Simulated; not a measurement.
# Ru2Ge2Th, r2SCAN: a self-consistent calculation at fixed positions

Program: an electronic-structure code (development build), plane waves with its own PAW datasets. The cell is a crystal's, with a point defect. It was generated, and needn't be a real material.

## Input

Lengths are in Å, energies in eV and positions fractional. Keys for the starting density, mixing and convergence are left out.

```yaml
crystal:
  lattice:
    - [0.021063, 4.131191, 0.052059]
    - [4.308306, 0.021063, 0.071854]
    - [2.080916, 2.015436, -4.764282]
  atoms:
    - { symbol: Ru, position: [0.389715, 0.415776, 0.235094] }
    - { symbol: Ge, position: [0.619858, 0.623636, 0.752578] }
    - { symbol: Th, position: [0.007047, 0.999998, 0.014786] }
    - { symbol: Ge, position: [0.776358, 0.222587, 0.505797] }
    - { symbol: Ru, position: [0.236063, 0.720674, 0.496957] }
kpoints:
  mp_grid: { grid: [5, 5, 4], shift: [0.5, 0.0, 0.5] }
magnetization:
  spin_polarized: false
scf:
  occupations: { method: fermi_dirac }
  lower_state_search: "off"
hamiltonian:
  pseudopotentials: { kind: paw }
  xc: r2scan
basis:
  ecutwfc: 500
```

## Result

- Free energy: -33632.5489 eV per cell, -6726.5098 eV per atom (its zero depends on the PAW datasets)
- Energy extrapolated to zero smearing: -33632.4912 eV per cell
- Valence electrons: 72
- k-points at the start of the run: 50
- Spin: not polarised

Electrons near each atom are the smooth valence density's integral over a sphere (radii in Å: Ru 1.40, Ge 1.40, Th 1.40). The spheres may overlap, only waves up to 11 Å⁻¹ are summed, and the values aren't ionic charges.

| Atom | Electrons |
|---|---|
| Ru 1 | 15.75 |
| Ge 2 | 13.71 |
| Th 3 | 8.61 |
| Ge 4 | 13.46 |
| Ru 5 | 15.66 |

Long-wave Fourier components of the smooth valence density, as the integral over the cell of the density times exp(-iG·r), in electrons:

| h k l | d, Å | Re | Im |
|---|---|---|---|
| 0 0 1 | 4.823 | -16.0 | -1.63 |
| 0 1 0 | 3.983 | -12.5 | 2.53 |
| 0 1 1 | 3.884 | -8.04 | 0.64 |
| 1 0 0 | 3.831 | -8.41 | -1.05 |
| 1 0 1 | 3.763 | -13.6 | 0.40 |
| 1 1 1 | 2.995 | 3.79 | -5.24 |
| 1 -1 0 | 2.967 | 4.09 | 5.77 |
| 0 1 -1 | 2.619 | 12.0 | -0.50 |
| 1 1 0 | 2.593 | 22.8 | 1.18 |
| 1 0 -1 | 2.568 | 11.5 | -0.67 |
| 0 1 2 | 2.536 | 13.7 | -2.14 |
| 1 -1 1 | 2.533 | 20.7 | -3.29 |
| 1 -1 -1 | 2.521 | 18.6 | -4.02 |
| 1 0 2 | 2.507 | 16.6 | -0.03 |

This state isn't known to be the ground state.
